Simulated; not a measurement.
# Na2H6SnC6, LDA: a self-consistent calculation at fixed positions

Program: an electronic-structure code (development build), plane waves with its own PAW datasets. The cell is a known structure type with other elements put in, at an estimated volume. It was generated, and needn't be a real material.

## Input

Lengths are in Å, energies in eV and positions fractional. Keys for the starting density, mixing and convergence are left out.

```yaml
crystal:
  lattice:
    - [2.975883, 1.718131, 4.730938]
    - [-2.975883, 1.718131, 4.730938]
    - [0.0, -3.436252, 4.730938]
  atoms:
    - { symbol: Na, position: [0.3322, 0.3322, 0.3322] }
    - { symbol: Na, position: [0.6678, 0.6678, 0.6678] }
    - { symbol: H, position: [0.410708, 0.174656, 0.858802] }
    - { symbol: H, position: [0.858802, 0.410708, 0.174656] }
    - { symbol: H, position: [0.174656, 0.858802, 0.410708] }
    - { symbol: H, position: [0.589292, 0.825344, 0.141198] }
    - { symbol: H, position: [0.141198, 0.589292, 0.825344] }
    - { symbol: H, position: [0.825344, 0.141198, 0.589292] }
    - { symbol: Sn, position: [0.0, 0.0, 0.0] }
    - { symbol: C, position: [0.3692, 0.0837, 0.7886] }
    - { symbol: C, position: [0.7886, 0.3692, 0.0837] }
    - { symbol: C, position: [0.0837, 0.7886, 0.3692] }
    - { symbol: C, position: [0.6308, 0.9163, 0.2114] }
    - { symbol: C, position: [0.2114, 0.6308, 0.9163] }
    - { symbol: C, position: [0.9163, 0.2114, 0.6308] }
kpoints:
  mp_grid: { grid: [4, 4, 4], shift: [0.0, 0.0, 0.0] }
magnetization:
  spin_polarized: false
scf:
  occupations: { method: fermi_dirac, width: 0.0355 }
  lower_state_search: "off"
hamiltonian:
  pseudopotentials: { kind: paw }
  xc: lda
basis:
  ecutwfc: 420
```

## Result

- Free energy: -10336.4172 eV per cell, -689.0945 eV per atom (its zero depends on the PAW datasets)
- Energy extrapolated to zero smearing: -10336.4037 eV per cell
- Valence electrons: 62
- k-points at the start of the run: 14
- Spin: not polarised

Electrons near each atom are the smooth valence density's integral over a sphere (radii in Å: Na 1.40, H 0.66, Sn 1.40, C 1.06). The spheres may overlap, only waves up to 11 Å⁻¹ are summed, and the values aren't ionic charges.

| Atom | Electrons |
|---|---|
| Na 1 | 8.63 |
| Na 2 | 8.63 |
| H 3 | 1.03 |
| H 4 | 1.03 |
| H 5 | 1.03 |
| H 6 | 1.03 |
| H 7 | 1.03 |
| H 8 | 1.03 |
| Sn 9 | 13.27 |
| C 10 | 3.81 |
| C 11 | 3.81 |
| C 12 | 3.81 |
| C 13 | 3.81 |
| C 14 | 3.81 |
| C 15 | 3.81 |

Long-wave Fourier components of the smooth valence density, as its integral over the cell times exp(-iG·r), in electrons:

| h k l | d, Å | Re | Im |
|---|---|---|---|
| 0 0 1 | 4.845 | 6.38 | 0.00 |
| 0 1 0 | 4.845 | 6.38 | 0.00 |
| 1 0 0 | 4.845 | 6.38 | 0.00 |
| 1 1 1 | 4.731 | 23.1 | 0.00 |
| 0 1 1 | 4.170 | 4.16 | 0.00 |
| 1 0 1 | 4.170 | 4.16 | 0.00 |
| 1 1 0 | 4.170 | 4.16 | 0.00 |
| 0 1 -1 | 2.976 | 13.4 | 0.00 |
| 1 0 -1 | 2.976 | 13.4 | 0.00 |
| 1 -1 0 | 2.976 | 13.4 | 0.00 |
| 1 1 -1 | 2.536 | -1.39 | 0.00 |
| 1 -1 1 | 2.536 | -1.39 | 0.00 |
| 1 -1 -1 | 2.536 | -1.39 | 0.00 |
| 0 1 2 | 2.519 | 10.2 | 0.00 |

This state isn't known to be the ground state.
